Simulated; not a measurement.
# Rh4P2C, r2SCAN with spin-orbit coupling: a self-consistent calculation at fixed positions

Program: an electronic-structure code (development build), plane waves with its own PAW datasets. The cell is a crystal's, with a point defect. It was generated, and needn't be a real material.

## Input

Lengths are in Å, energies in eV and positions fractional. Keys for the starting density, mixing and convergence are left out.

```yaml
crystal:
  lattice:
    - [-2.887889, -0.005576, 2.906444]
    - [2.901427, 0.024551, 2.919982]
    - [0.030127, 5.809967, 0.018975]
  atoms:
    - { symbol: Rh, position: [0.014394, 0.470652, 0.26814] }
    - { symbol: Rh, position: [0.506982, 0.98596, 0.766927] }
    - { symbol: Rh, position: [0.017652, 0.514664, 0.750204] }
    - { symbol: Rh, position: [0.460334, 0.978663, 0.248973] }
    - { symbol: P, position: [0.982982, 0.007679, 0.997138] }
    - { symbol: P, position: [0.506151, 0.485412, 0.46587] }
    - { symbol: C, position: [0.431628, 0.575125, 0.053492] }
kpoints:
  mp_grid: { grid: [5, 5, 3], shift: [0.5, 0.0, 0.0] }
magnetization:
  noncollinear: true
  spin_orbit: true
scf:
  occupations: { method: fermi_dirac, width: 0.0314 }
hamiltonian:
  pseudopotentials: { kind: paw_fr }
  xc: r2scan
basis:
  ecutwfc: 500
```

## Result

- Free energy: -27401.8610 eV per cell, -3914.5516 eV per atom (its zero depends on the PAW datasets)
- Energy extrapolated to zero smearing: -27401.8560 eV per cell
- Valence electrons: 82
- k-points at the start of the run: 38
- Spin: spinor wavefunctions, with every site's spin moment under 0.01 μB

Electrons near each atom are the smooth valence density's integral over a sphere (radii in Å: Rh 1.40, P 1.39, C 1.06). The spheres may overlap, only waves up to 11 Å⁻¹ are summed, and the values aren't ionic charges.

| Atom | Electrons |
|---|---|
| Rh 1 | 16.54 |
| Rh 2 | 16.27 |
| Rh 3 | 16.23 |
| Rh 4 | 16.60 |
| P 5 | 4.92 |
| P 6 | 5.00 |
| C 7 | 3.54 |

Long-wave Fourier components of the smooth valence density, as its integral over the cell times exp(-iG·r), in electrons:

| h k l | d, Å | Re | Im |
|---|---|---|---|
| 0 0 1 | 5.810 | 3.31 | -1.79 |
| 0 1 0 | 4.116 | -2.51 | 2.63 |
| 1 0 0 | 4.097 | -2.37 | -6.09 |
| 0 1 1 | 3.378 | 2.35 | 2.51 |
| 1 0 -1 | 3.353 | 2.84 | -1.66 |
| 1 0 1 | 3.344 | -4.15 | 0.34 |
| 0 1 -1 | 3.340 | 6.94 | 0.50 |
| 1 1 0 | 2.913 | -35.3 | -3.16 |
| 0 0 2 | 2.905 | -36.3 | 3.92 |
| 1 -1 0 | 2.894 | -36.4 | 4.95 |
| 1 1 1 | 2.611 | -4.15 | -1.39 |
| 1 -1 -1 | 2.602 | 0.58 | 2.45 |
| 1 1 -1 | 2.597 | 7.64 | 1.31 |
| 1 -1 1 | 2.580 | 1.58 | 0.58 |

This state isn't known to be the ground state.
